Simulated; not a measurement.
# Be4Li4P4, r2SCAN: a self-consistent calculation at fixed positions

Program: an electronic-structure code (development build), plane waves with its own PAW datasets. The cell is strained, with displaced atoms. It was generated, and needn't be a real material.

## Input

Lengths are in Å, energies in eV and positions fractional. Keys for the starting density, mixing and convergence are left out.

```yaml
crystal:
  lattice:
    - [3.465908, 0.067418, -5.7868]
    - [-0.03096, 3.545533, -0.058991]
    - [3.652387, -0.129339, 5.89862]
  atoms:
    - { symbol: Be, position: [0.960633, 0.897754, 0.978388] }
    - { symbol: Be, position: [0.486575, 0.989461, 0.497668] }
    - { symbol: Be, position: [0.282208, 0.499608, 0.231481] }
    - { symbol: Be, position: [0.748293, 0.467758, 0.741425] }
    - { symbol: Li, position: [0.441015, 0.997975, 0.109413] }
    - { symbol: Li, position: [0.950188, 0.039984, 0.611934] }
    - { symbol: Li, position: [0.348246, 0.444812, 0.633328] }
    - { symbol: Li, position: [0.829192, 0.475657, 0.167049] }
    - { symbol: P, position: [0.141965, 0.056534, 0.367279] }
    - { symbol: P, position: [0.605924, 0.954399, 0.872577] }
    - { symbol: P, position: [0.099512, 0.469939, 0.895378] }
    - { symbol: P, position: [0.598817, 0.544411, 0.393206] }
kpoints:
  mp_grid: { grid: [3, 5, 3], shift: [0.0, 0.0, 0.5] }
magnetization:
  spin_polarized: false
scf:
  occupations: { method: methfessel_paxton, width: 0.066 }
  lower_state_search: "off"
hamiltonian:
  pseudopotentials: { kind: paw }
  xc: r2scan
basis:
  ecutwfc: 500
```

## Result

- Free energy: -4235.9272 eV per cell, -352.9939 eV per atom (its zero depends on the PAW datasets)
- Energy extrapolated to zero smearing: -4235.9272 eV per cell
- Valence electrons: 40
- k-points at the start of the run: 23
- Spin: not polarised

Electrons near each atom are the smooth valence density's integral over a sphere (radii in Å: Be 1.31, Li 1.40, P 1.39). The spheres may overlap, only waves up to 11 Å⁻¹ are summed, and the values aren't ionic charges.

| Atom | Electrons |
|---|---|
| Be 1 | 2.38 |
| Be 2 | 2.52 |
| Be 3 | 2.58 |
| Be 4 | 2.30 |
| Li 5 | 3.02 |
| Li 6 | 2.94 |
| Li 7 | 3.23 |
| Li 8 | 2.88 |
| P 9 | 4.79 |
| P 10 | 4.74 |
| P 11 | 4.97 |
| P 12 | 5.05 |

Long-wave Fourier components of the smooth valence density, as the integral over the cell of the density times exp(-iG·r), in electrons:

| h k l | d, Å | Re | Im |
|---|---|---|---|
| 0 0 1 | 6.162 | -0.24 | -0.24 |
| 1 0 0 | 5.993 | -1.16 | -0.44 |
| 1 0 -1 | 5.838 | 3.63 | 0.37 |
| 1 0 1 | 3.557 | 0.26 | 2.23 |
| 0 1 0 | 3.544 | -0.25 | -1.05 |
| 1 0 -2 | 3.460 | -0.37 | -0.67 |
| 2 0 -1 | 3.370 | 0.05 | -1.45 |
| 0 1 -1 | 3.115 | -0.08 | 0.80 |
| 0 0 2 | 3.081 | 0.22 | 0.66 |
| 1 1 -1 | 3.075 | -0.86 | 1.98 |
| 1 1 0 | 3.054 | -1.75 | -2.00 |
| 1 -1 0 | 3.046 | 1.26 | 1.07 |
| 0 1 1 | 3.030 | 0.41 | 1.46 |
| 2 0 0 | 2.997 | 2.54 | -0.89 |

This state isn't known to be the ground state.
